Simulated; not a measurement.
# Ba2CaOsO6, r2SCAN: a self-consistent calculation at fixed positions

Program: an electronic-structure code (development build), plane waves with its own PAW datasets. The cell is strained, with displaced atoms. It was generated, and needn't be a real material.

## Input

Lengths are in Å, energies in eV and positions fractional. Keys for the starting density, mixing and convergence are left out.

```yaml
crystal:
  lattice:
    - [-0.117751, 4.303195, 4.463162]
    - [4.138776, 0.024935, 4.320476]
    - [4.193103, 4.214836, -0.029392]
  atoms:
    - { symbol: Ba, position: [0.250084, 0.272541, 0.227267] }
    - { symbol: Ba, position: [0.755224, 0.758866, 0.751717] }
    - { symbol: Ca, position: [0.495246, 0.503731, 0.4959] }
    - { symbol: Os, position: [0.005156, 0.990796, 0.018497] }
    - { symbol: O, position: [0.787319, 0.244794, 0.204254] }
    - { symbol: O, position: [0.249696, 0.766656, 0.201715] }
    - { symbol: O, position: [0.224233, 0.772785, 0.773726] }
    - { symbol: O, position: [0.761218, 0.210947, 0.772506] }
    - { symbol: O, position: [0.227372, 0.264945, 0.754514] }
    - { symbol: O, position: [0.757918, 0.756, 0.240961] }
kpoints:
  mp_grid: { grid: [4, 4, 4], shift: [0.5, 0.0, 0.0] }
magnetization:
  spin_polarized: false
scf:
  occupations: { method: fermi_dirac }
  lower_state_search: "off"
hamiltonian:
  pseudopotentials: { kind: paw }
  xc: r2scan
basis:
  ecutwfc: 500
```

## Result

- Free energy: -28567.8302 eV per cell, -2856.7830 eV per atom (its zero depends on the PAW datasets)
- Energy extrapolated to zero smearing: -28567.7162 eV per cell
- Valence electrons: 82
- k-points at the start of the run: 32
- Spin: not polarised

Electrons near each atom are the smooth valence density's integral over a sphere (radii in Å: Ba 1.40, Ca 1.40, Os 1.40, O 0.95). The spheres may overlap, only waves up to 11 Å⁻¹ are summed, and the values aren't ionic charges.

| Atom | Electrons |
|---|---|
| Ba 1 | 7.32 |
| Ba 2 | 7.32 |
| Ca 3 | 8.72 |
| Os 4 | 15.35 |
| O 5 | 5.72 |
| O 6 | 5.76 |
| O 7 | 5.68 |
| O 8 | 5.63 |
| O 9 | 5.61 |
| O 10 | 5.61 |

Long-wave Fourier components of the smooth valence density, as the integral over the cell of the density times exp(-iG·r), in electrons:

| h k l | d, Å | Re | Im |
|---|---|---|---|
| 1 0 0 | 5.087 | 8.64 | -0.64 |
| 0 0 1 | 4.950 | 10.9 | -1.02 |
| 1 1 1 | 4.905 | 6.36 | -1.12 |
| 0 1 0 | 4.871 | 6.66 | 0.98 |
| 1 1 0 | 4.403 | 17.9 | 1.31 |
| 1 0 1 | 4.245 | 18.5 | -1.33 |
| 0 1 1 | 4.222 | 18.6 | 0.62 |
| 1 0 -1 | 3.109 | 13.5 | -0.27 |
| 2 1 1 | 3.096 | 12.8 | -2.91 |
| 0 1 -1 | 3.017 | 12.5 | -0.17 |
| 1 -1 0 | 3.015 | 12.8 | 1.85 |
| 1 2 1 | 2.989 | 12.1 | 1.79 |
| 1 1 2 | 2.973 | 12.8 | -3.39 |
| 2 1 0 | 2.689 | 3.05 | -0.60 |

This state isn't known to be the ground state.
